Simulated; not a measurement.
# F12Cu2Pd2, a composed functional: a self-consistent calculation at fixed positions

Program: an electronic-structure code (development build), plane waves with its own PAW datasets. The cell is a known structure type with other elements put in, at an estimated volume. It was generated, and needn't be a real material.

## Input

Lengths are in Å, energies in eV and positions fractional. Keys for the starting density, mixing and convergence are left out.

```yaml
crystal:
  lattice:
    - [2.413615, 4.267958, 0.0]
    - [-4.912612, 0.0, 0.0]
    - [-2.346993, -1.370364, 9.152849]
  atoms:
    - { symbol: F, position: [0.3632, 0.2519, 0.1264] }
    - { symbol: F, position: [0.6368, 0.7481, 0.8736] }
    - { symbol: Cu, position: [0.0, 0.0, 0.0] }
    - { symbol: Cu, position: [0.5, 0.5, 0.5] }
    - { symbol: F, position: [0.7091, 0.9583, 0.1262] }
    - { symbol: F, position: [0.2909, 0.0417, 0.8738] }
    - { symbol: F, position: [0.4627, 0.8554, 0.3741] }
    - { symbol: F, position: [0.5373, 0.1446, 0.6259] }
    - { symbol: F, position: [0.999, 0.5848, 0.1287] }
    - { symbol: F, position: [0.001, 0.4152, 0.8713] }
    - { symbol: F, position: [0.0893, 0.196, 0.3709] }
    - { symbol: F, position: [0.9107, 0.804, 0.6291] }
    - { symbol: F, position: [0.7561, 0.4943, 0.3735] }
    - { symbol: F, position: [0.2439, 0.5057, 0.6265] }
    - { symbol: Pd, position: [0.7305, 0.2236, 0.25] }
    - { symbol: Pd, position: [0.2695, 0.7764, 0.75] }
kpoints:
  mp_grid: { grid: [4, 4, 2], shift: [0.0, 0.5, 0.0] }
magnetization:
  spin_polarized: false
scf:
  occupations: { method: fermi_dirac, width: 0.0208 }
  lower_state_search: "off"
hamiltonian:
  pseudopotentials: { kind: paw }
  xc: { exchange: r2scan, correlation: pbesol }
basis:
  ecutwfc: 500
```

## Result

- Free energy: -36985.4965 eV per cell, -2311.5935 eV per atom (its zero depends on the PAW datasets)
- Energy extrapolated to zero smearing: -36985.4790 eV per cell
- Valence electrons: 158
- k-points at the start of the run: 16
- Spin: not polarised

Electrons near each atom are the smooth valence density's integral over a sphere (radii in Å: F 0.96, Cu 1.40, Pd 1.40). The spheres may overlap, only waves up to 11 Å⁻¹ are summed, and the values aren't ionic charges.

| Atom | Electrons |
|---|---|
| F 1 | 6.74 |
| F 2 | 6.74 |
| Cu 3 | 18.75 |
| Cu 4 | 18.78 |
| F 5 | 6.74 |
| F 6 | 6.74 |
| F 7 | 6.74 |
| F 8 | 6.74 |
| F 9 | 6.73 |
| F 10 | 6.73 |
| F 11 | 6.73 |
| F 12 | 6.73 |
| F 13 | 6.74 |
| F 14 | 6.74 |
| Pd 15 | 17.98 |
| Pd 16 | 17.98 |

Long-wave Fourier components of the smooth valence density, as its integral over the cell times exp(-iG·r), in electrons:

| h k l | d, Å | Re | Im |
|---|---|---|---|
| 0 0 2 | 4.576 | 2.24 | 0.00 |
| 0 1 0 | 4.229 | 5.01 | 0.00 |
| 1 0 0 | 4.221 | -3.20 | 0.00 |
| 1 -1 -1 | 4.182 | -1.92 | 0.00 |
| 0 1 1 | 4.075 | 2.65 | 0.00 |
| 1 0 -1 | 4.069 | 2.66 | 0.00 |
| 1 -1 0 | 4.064 | 2.81 | 0.00 |
| 0 1 -1 | 3.640 | 60.9 | 0.00 |
| 1 0 1 | 3.634 | 61.3 | 0.00 |
| 1 -1 -2 | 3.588 | 60.6 | 0.00 |
| 1 -1 1 | 3.375 | 1.89 | 0.00 |
| 0 1 2 | 3.364 | -4.27 | 0.00 |
| 1 0 -2 | 3.361 | 2.43 | 0.00 |
| 0 0 3 | 3.051 | 0.02 | 0.00 |

This state isn't known to be the ground state.
